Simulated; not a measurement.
# Pd3Eu, PBE: a self-consistent calculation at fixed positions

Program: an electronic-structure code (development build), plane waves with its own PAW datasets. The cell is a known structure type with other elements put in, then strained and with its atoms displaced. It was generated, and needn't be a real material.

## Input

Lengths are in Å, energies in eV and positions fractional. Keys for the starting density, mixing and convergence are left out.

```yaml
crystal:
  lattice:
    - [4.275789, -0.092054, -0.055013]
    - [-0.092054, 4.240035, 0.025363]
    - [-0.055013, 0.025363, 4.333056]
  atoms:
    - { symbol: Pd, position: [0.984931, 0.476565, 0.488412] }
    - { symbol: Pd, position: [0.550824, 0.986074, 0.490944] }
    - { symbol: Pd, position: [0.496346, 0.536344, 0.101605] }
    - { symbol: Eu, position: [0.065671, 0.990945, 0.99471] }
kpoints:
  mp_grid: { grid: [4, 4, 4], shift: [0.5, 0.5, 0.0] }
magnetization:
  spin_polarized: false
scf:
  occupations: { method: fermi_dirac }
  lower_state_search: "off"
hamiltonian:
  pseudopotentials: { kind: paw }
  xc: pbe
basis:
  ecutwfc: 420
```

## Result

- Free energy: -29680.4976 eV per cell, -7420.1244 eV per atom (its zero depends on the PAW datasets)
- Energy extrapolated to zero smearing: -29680.0428 eV per cell
- Valence electrons: 71
- k-points at the start of the run: 32
- Spin: not polarised

Electrons near each atom are the smooth valence density's integral over a sphere (radii in Å: Pd 1.40, Eu 1.40). The spheres may overlap, only waves up to 11 Å⁻¹ are summed, and the values aren't ionic charges.

| Atom | Electrons |
|---|---|
| Pd 1 | 17.23 |
| Pd 2 | 17.25 |
| Pd 3 | 17.30 |
| Eu 4 | 14.80 |

Long-wave Fourier components of the smooth valence density, as the integral over the cell of the density times exp(-iG·r), in electrons:

| h k l | d, Å | Re | Im |
|---|---|---|---|
| 0 0 1 | 4.332 | -4.85 | -10.1 |
| 1 0 0 | 4.272 | -2.43 | 0.57 |
| 0 1 0 | 4.237 | -1.61 | 3.10 |
| 1 0 -1 | 3.081 | -1.33 | -16.2 |
| 1 -1 0 | 3.075 | -2.53 | 3.87 |
| 0 1 1 | 3.046 | 1.89 | 10.7 |
| 0 1 -1 | 3.012 | -1.12 | -3.87 |
| 1 0 1 | 3.004 | -0.87 | -1.83 |
| 1 1 0 | 2.946 | -2.24 | -5.74 |
| 1 -1 -1 | 2.539 | 32.2 | -1.87 |
| 1 -1 1 | 2.477 | 35.0 | -10.1 |
| 1 1 -1 | 2.447 | 34.5 | -0.06 |
| 1 1 1 | 2.425 | 32.0 | -8.22 |
| 0 0 2 | 2.166 | 25.4 | -5.38 |

This state isn't known to be the ground state. Spin polarisation was switched off, and a magnetic state may lie much lower.
